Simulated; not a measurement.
# HoSb3, HSE06: a self-consistent calculation at fixed positions

Program: an electronic-structure code (development build), plane waves with its own PAW datasets. The cell is a known structure type with other elements put in, at an estimated volume. It was generated, and needn't be a real material.

## Input

Lengths are in Å, energies in eV and positions fractional. Keys for the starting density, mixing and convergence are left out.

```yaml
crystal:
  lattice:
    - [4.744122, 0.0, 0.0]
    - [0.0, 4.744122, 0.0]
    - [0.0, 0.0, 4.744122]
  atoms:
    - { symbol: Ho, position: [0.0, 0.0, 0.0] }
    - { symbol: Sb, position: [0.0, 0.5, 0.5] }
    - { symbol: Sb, position: [0.5, 0.0, 0.5] }
    - { symbol: Sb, position: [0.5, 0.5, 0.0] }
kpoints:
  mp_grid: { grid: [2, 2, 2], shift: [0, 0, 0] }
magnetization:
  spin_polarized: false
scf:
  occupations: { method: methfessel_paxton, width: 0.1621 }
hamiltonian:
  pseudopotentials: { kind: paw }
  xc: hse06
basis:
  ecutwfc: 420
```

## Result

The hybrid ran on the mesh above. Its free energy and density were then corrected to a 4×4×4 mesh, by adding the change that a PBE run showed between the two meshes.

- Free energy: -30782.9729 eV per cell, -7695.7432 eV per atom (its zero depends on the PAW datasets)
- Valence electrons: 66
- Spin: not polarised

Electrons near each atom are the smooth valence density's integral over a sphere (radii in Å: Ho 1.40, Sb 1.40). The spheres may overlap, only waves up to 11 Å⁻¹ are summed, and the values aren't ionic charges.

| Atom | Electrons |
|---|---|
| Ho 1 | 18.74 |
| Sb 2 | 13.05 |
| Sb 3 | 13.05 |
| Sb 4 | 13.05 |

Long-wave Fourier components of the smooth valence density, as its integral over the cell times exp(-iG·r), in electrons:

| h k l | d, Å | Re | Im |
|---|---|---|---|
| 0 0 1 | 4.744 | 5.21 | 0.00 |
| 0 1 0 | 4.744 | 5.21 | 0.00 |
| 1 0 0 | 4.744 | 5.21 | 0.00 |
| 0 1 1 | 3.355 | 4.68 | 0.00 |
| 0 1 -1 | 3.355 | 4.67 | 0.00 |
| 1 0 1 | 3.355 | 4.67 | 0.00 |
| 1 0 -1 | 3.355 | 4.66 | 0.00 |
| 1 1 0 | 3.355 | 4.66 | 0.00 |
| 1 -1 0 | 3.355 | 4.67 | 0.00 |
| 1 1 1 | 2.739 | 37.1 | 0.00 |
| 1 1 -1 | 2.739 | 37.1 | 0.00 |
| 1 -1 1 | 2.739 | 37.1 | 0.00 |
| 1 -1 -1 | 2.739 | 37.1 | 0.00 |
| 0 0 2 | 2.372 | 32.4 | 0.00 |

A later search on this cell and these settings reached a state 151 meV per atom lower, so the state above isn't the ground state.
